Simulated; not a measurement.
# Th2O2S2, PBE: a self-consistent calculation at fixed positions

Program: an electronic-structure code (development build), plane waves with its own PAW datasets. The cell is disordered. It was generated, and needn't be a real material.

## Input

Lengths are in Å, energies in eV and positions fractional. Keys for the starting density, mixing and convergence are left out.

```yaml
crystal:
  lattice:
    - [4.86482, -0.188336, 0.339995]
    - [-0.477246, 5.082374, 0.588776]
    - [0.035194, 0.986282, 4.692723]
  atoms:
    - { symbol: Th, position: [0.592424, 0.929031, 0.658466] }
    - { symbol: Th, position: [0.149054, 0.420313, 0.551078] }
    - { symbol: O, position: [0.485613, 0.418662, 0.016152] }
    - { symbol: O, position: [0.037756, 0.789535, 0.971887] }
    - { symbol: S, position: [0.290085, 0.029007, 0.135186] }
    - { symbol: S, position: [0.693712, 0.619758, 0.251996] }
kpoints:
  mp_grid: { grid: [4, 4, 4], shift: [0.5, 0.0, 0.5] }
magnetization:
  spin_polarized: false
scf:
  occupations: { method: fermi_dirac }
  lower_state_search: "off"
hamiltonian:
  pseudopotentials: { kind: paw }
  xc: pbe
basis:
  ecutwfc: 420
```

## Result

- Free energy: -29405.2786 eV per cell, -4900.8798 eV per atom (its zero depends on the PAW datasets)
- Energy extrapolated to zero smearing: -29405.1978 eV per cell
- Valence electrons: 48
- k-points at the start of the run: 32
- Spin: not polarised

Electrons near each atom are the smooth valence density's integral over a sphere (radii in Å: Th 1.40, O 0.95, S 1.32). The spheres may overlap, only waves up to 11 Å⁻¹ are summed, and the values aren't ionic charges.

| Atom | Electrons |
|---|---|
| Th 1 | 8.61 |
| Th 2 | 8.59 |
| O 3 | 5.57 |
| O 4 | 5.56 |
| S 5 | 5.50 |
| S 6 | 5.61 |

Long-wave Fourier components of the smooth valence density, as its integral over the cell times exp(-iG·r), in electrons:

| h k l | d, Å | Re | Im |
|---|---|---|---|
| 0 1 0 | 4.821 | -2.08 | 4.47 |
| 1 0 0 | 4.812 | -4.63 | -3.76 |
| 0 0 1 | 4.522 | 2.55 | 1.16 |
| 0 1 1 | 4.016 | 1.11 | 6.75 |
| 1 -1 0 | 3.699 | 3.88 | -1.86 |
| 1 0 1 | 3.498 | -1.29 | -0.93 |
| 1 1 0 | 3.173 | -4.38 | 3.64 |
| 1 -1 -1 | 3.125 | 12.6 | -9.15 |
| 1 0 -1 | 3.124 | -0.98 | -1.91 |
| 1 1 1 | 3.044 | 4.64 | 0.62 |
| 0 1 -1 | 2.865 | 0.56 | 0.14 |
| 1 -1 1 | 2.658 | -0.09 | -14.4 |
| 0 2 1 | 2.491 | -6.60 | 1.25 |
| 0 2 0 | 2.410 | 2.88 | 6.24 |

This state isn't known to be the ground state.
